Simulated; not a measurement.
# CuCrS2, PBE: a self-consistent calculation at fixed positions

Program: an electronic-structure code (development build), plane waves with its own PAW datasets. The cell is strained, with displaced atoms. It was generated, and needn't be a real material.

## Input

Lengths are in Å, energies in eV and positions fractional. Keys for the starting density, mixing and convergence are left out.

```yaml
crystal:
  lattice:
    - [3.494824, -0.041509, -0.026454]
    - [-1.78336, 3.082383, 0.002097]
    - [-0.023394, -2.064091, 6.298598]
  atoms:
    - { symbol: Cu, position: [0.143415, 0.29474, 0.444123], spin: 1, spin_axis: [1.0, 0.0, 0.0] }
    - { symbol: Cr, position: [0.935153, 0.905757, 0.984787], spin: 3, spin_axis: [1.0, 0.0, 0.0] }
    - { symbol: S, position: [0.303671, 0.491762, 0.731861] }
    - { symbol: S, position: [0.806616, 0.590812, 0.278643] }
kpoints:
  mp_grid: { grid: [6, 6, 3], shift: [0.5, 0.5, 0.5] }
magnetization:
  noncollinear: true
  spin_orbit: false
  spin_spiral: { q: [0.0, 0.0, 0.0] }
scf:
  occupations: { method: fermi_dirac, width: 0.0908 }
hamiltonian:
  pseudopotentials: { kind: paw }
  xc: pbe
basis:
  ecutwfc: 420
```

## Result

- Free energy: -11806.7769 eV per cell, -2951.6942 eV per atom (its zero depends on the PAW datasets)
- Energy extrapolated to zero smearing: -11806.7607 eV per cell
- Valence electrons: 45
- k-points at the start of the run: 54
- Spin: spinor wavefunctions

Electrons near each atom are the smooth valence density's integral over a sphere (radii in Å: Cu 1.40, Cr 1.40, S 1.32). The spheres may overlap, only waves up to 11 Å⁻¹ are summed, and the values aren't ionic charges. The spin moments are the program's own, under a smooth weight round each atom that overlaps its neighbours', so an atom can show some of a neighbour's spin and they needn't add up to the total. Each is in the spiral's frame at its atom.

| Atom | Electrons | Spin moment (x, y, z), μB |
|---|---|---|
| Cu 1 | 19.55 | -0.10, 0.00, 0.00 |
| Cr 2 | 13.04 | 2.88, 0.00, 0.00 |
| S 3 | 5.95 | -0.10, 0.00, 0.00 |
| S 4 | 5.56 | -0.05, 0.00, 0.00 |

Long-wave Fourier components of the smooth valence density, as the integral over the cell of the density times exp(-iG·r), in electrons:

| h k l | d, Å | Re | Im |
|---|---|---|---|
| 0 0 1 | 6.290 | -5.63 | -4.80 |
| 0 0 2 | 3.145 | 15.3 | 11.8 |
| 1 -1 0 | 3.031 | 19.3 | 9.99 |
| 0 1 -1 | 3.025 | 16.0 | 16.4 |
| 1 0 0 | 2.959 | 17.5 | -7.62 |
| 1 -1 1 | 2.908 | 0.44 | -14.0 |
| 0 1 0 | 2.905 | -0.96 | -7.35 |
| 1 0 -1 | 2.876 | -0.40 | 17.9 |
| 1 -1 -1 | 2.582 | 0.46 | -10.1 |
| 0 1 -2 | 2.577 | 0.29 | -4.97 |
| 1 0 1 | 2.515 | -0.81 | 9.63 |
| 1 0 -2 | 2.370 | 8.10 | -11.3 |
| 0 1 1 | 2.369 | 6.40 | 17.4 |
| 1 -1 2 | 2.369 | 6.78 | 12.8 |

This state isn't known to be the ground state.
